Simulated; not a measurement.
# Ti2S8Li2Ru2N2, r2SCAN: a self-consistent calculation at fixed positions

Program: an electronic-structure code (development build), plane waves with its own PAW datasets. The cell is a stack of two films. It was generated, and needn't be a real material.

## Input

Lengths are in Å, energies in eV and positions fractional. Keys for the starting density, mixing and convergence are left out.

```yaml
crystal:
  lattice:
    - [3.40612, 0.026305, -0.007893]
    - [-1.725839, -2.926383, -0.029206]
    - [-0.056599, 0.274508, 23.956532]
  atoms:
    - { symbol: Ti, position: [0.280991, 0.299631, 0.093978] }
    - { symbol: Ti, position: [0.283368, 0.33606, 0.320744] }
    - { symbol: S, position: [0.971259, 0.633617, 0.151724] }
    - { symbol: S, position: [0.958217, 0.632674, 0.378245] }
    - { symbol: S, position: [0.606869, 0.946315, 0.028185] }
    - { symbol: S, position: [0.578527, 0.90995, 0.256687] }
    - { symbol: Li, position: [0.347322, 0.345685, 0.201302] }
    - { symbol: Li, position: [0.246819, 0.256631, 0.433228] }
    - { symbol: Ru, position: [0.267722, 0.686291, 0.566522] }
    - { symbol: Ru, position: [0.596545, 0.356026, 0.823366] }
    - { symbol: "N", position: [0.636042, 0.416346, 0.703411] }
    - { symbol: "N", position: [0.964754, 0.051753, 0.960715] }
    - { symbol: S, position: [0.260181, 0.667059, 0.65452] }
    - { symbol: S, position: [0.684041, 0.399317, 0.908641] }
    - { symbol: S, position: [0.61987, 0.33312, 0.512956] }
    - { symbol: S, position: [0.975791, 0.052165, 0.761396] }
kpoints:
  mp_grid: { grid: [6, 6, 1], shift: [0.5, 0.5, 0.5] }
magnetization:
  spin_polarized: false
scf:
  occupations: { method: fermi_dirac, width: 0.0296 }
  lower_state_search: "off"
hamiltonian:
  pseudopotentials: { kind: paw }
  xc: r2scan
basis:
  ecutwfc: 500
```

## Result

- Free energy: -25218.4656 eV per cell, -1576.1541 eV per atom (its zero depends on the PAW datasets)
- Energy extrapolated to zero smearing: -25218.4514 eV per cell
- Valence electrons: 120
- k-points at the start of the run: 18
- Spin: not polarised

Electrons near each atom are the smooth valence density's integral over a sphere (radii in Å: Ti 1.40, S 1.32, Li 1.40, Ru 1.40, N 1.02). The spheres may overlap, only waves up to 11 Å⁻¹ are summed, and the values aren't ionic charges.

| Atom | Electrons |
|---|---|
| Ti 1 | 11.11 |
| Ti 2 | 11.21 |
| S 3 | 5.66 |
| S 4 | 5.66 |
| S 5 | 5.45 |
| S 6 | 5.58 |
| Li 7 | 3.81 |
| Li 8 | 3.26 |
| Ru 9 | 15.43 |
| Ru 10 | 15.32 |
| N 11 | 4.40 |
| N 12 | 4.46 |
| S 13 | 5.39 |
| S 14 | 5.42 |
| S 15 | 5.61 |
| S 16 | 5.33 |

Long-wave Fourier components of the smooth valence density, as its integral over the cell times exp(-iG·r), in electrons:

| h k l | d, Å | Re | Im |
|---|---|---|---|
| 0 0 1 | 23.952 | -0.21 | 3.83 |
| 0 0 2 | 11.976 | -3.79 | -2.18 |
| 0 0 3 | 7.984 | -4.77 | 2.07 |
| 0 0 4 | 5.988 | -7.48 | -28.4 |
| 0 0 5 | 4.790 | -1.89 | 11.0 |
| 0 0 6 | 3.992 | 1.75 | 0.16 |
| 0 0 7 | 3.422 | 4.33 | 15.0 |
| 0 0 8 | 2.994 | -20.6 | 8.76 |
| 1 -1 0 | 2.960 | 7.18 | -5.62 |
| 1 -1 1 | 2.941 | 22.7 | -14.8 |
| 1 -1 -1 | 2.935 | 2.16 | 6.51 |
| 1 0 0 | 2.920 | -11.4 | -12.6 |
| 0 1 0 | 2.912 | -17.2 | -14.0 |
| 1 0 -1 | 2.904 | 12.7 | 17.0 |

This state isn't known to be the ground state.
